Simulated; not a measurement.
# RuNaS2, ωPBEh: a self-consistent calculation at fixed positions

Program: an electronic-structure code (development build), plane waves with its own PAW datasets. The cell is a known structure type with other elements put in, at an estimated volume. It was generated, and needn't be a real material.

## Input

Lengths are in Å, energies in eV and positions fractional. Keys for the starting density, mixing and convergence are left out.

```yaml
crystal:
  lattice:
    - [1.83749402, 3.18262832, 0.0]
    - [-1.83749402, 3.18262832, 0.0]
    - [0.0, -2.12175154, 6.40682799]
  atoms:
    - { symbol: Ru, position: [0.0, 0.0, 0.0] }
    - { symbol: Na, position: [0.5, 0.5, 0.5] }
    - { symbol: S, position: [0.26, 0.26, 0.78] }
    - { symbol: S, position: [0.74, 0.74, 0.22] }
kpoints:
  mp_grid: { grid: [4, 4, 2], shift: [0, 0, 0] }
magnetization:
  spin_polarized: false
scf:
  occupations: { method: fermi_dirac, width: 0.0528 }
hamiltonian:
  pseudopotentials: { kind: paw }
  xc: wpbeh
basis:
  ecutwfc: 420
```

## Result

The hybrid ran on the mesh above. Its free energy and density were then corrected to a 6×6×3 mesh, by adding the change that a PBE run showed between the two meshes.

- Free energy: -9173.8412 eV per cell, -2293.4603 eV per atom (its zero depends on the PAW datasets)
- Valence electrons: 37
- k-points at the start of the run: 14
- Spin: not polarised

Electrons near each atom are the smooth valence density's integral over a sphere (radii in Å: Ru 1.40, Na 1.40, S 1.32). The spheres may overlap, only waves up to 11 Å⁻¹ are summed, and the values aren't ionic charges.

| Atom | Electrons |
|---|---|
| Ru 1 | 14.84 |
| Na 2 | 8.33 |
| S 3 | 5.33 |
| S 4 | 5.33 |

Long-wave Fourier components of the smooth valence density, as its integral over the cell times exp(-iG·r), in electrons:

| h k l | d, Å | Re | Im |
|---|---|---|---|
| 0 0 1 | 6.407 | 7.83 | 0.00 |
| 0 0 2 | 3.203 | 11.5 | 0.00 |
| 0 1 0 | 3.140 | 2.87 | 0.00 |
| 1 0 0 | 3.140 | 2.87 | 0.00 |
| 1 1 -1 | 3.140 | 2.86 | 0.00 |
| 0 1 -1 | 3.021 | 11.0 | 0.00 |
| 1 1 0 | 3.021 | 11.0 | 0.00 |
| 1 0 -1 | 3.021 | 11.0 | 0.00 |
| 0 1 1 | 2.653 | 18.7 | 0.00 |
| 1 1 -2 | 2.653 | 18.7 | 0.00 |
| 1 0 1 | 2.653 | 18.7 | 0.00 |
| 0 1 -2 | 2.451 | 0.70 | 0.00 |
| 1 0 -2 | 2.451 | 0.70 | 0.00 |
| 1 1 1 | 2.451 | 0.68 | 0.00 |

This state isn't known to be the ground state.
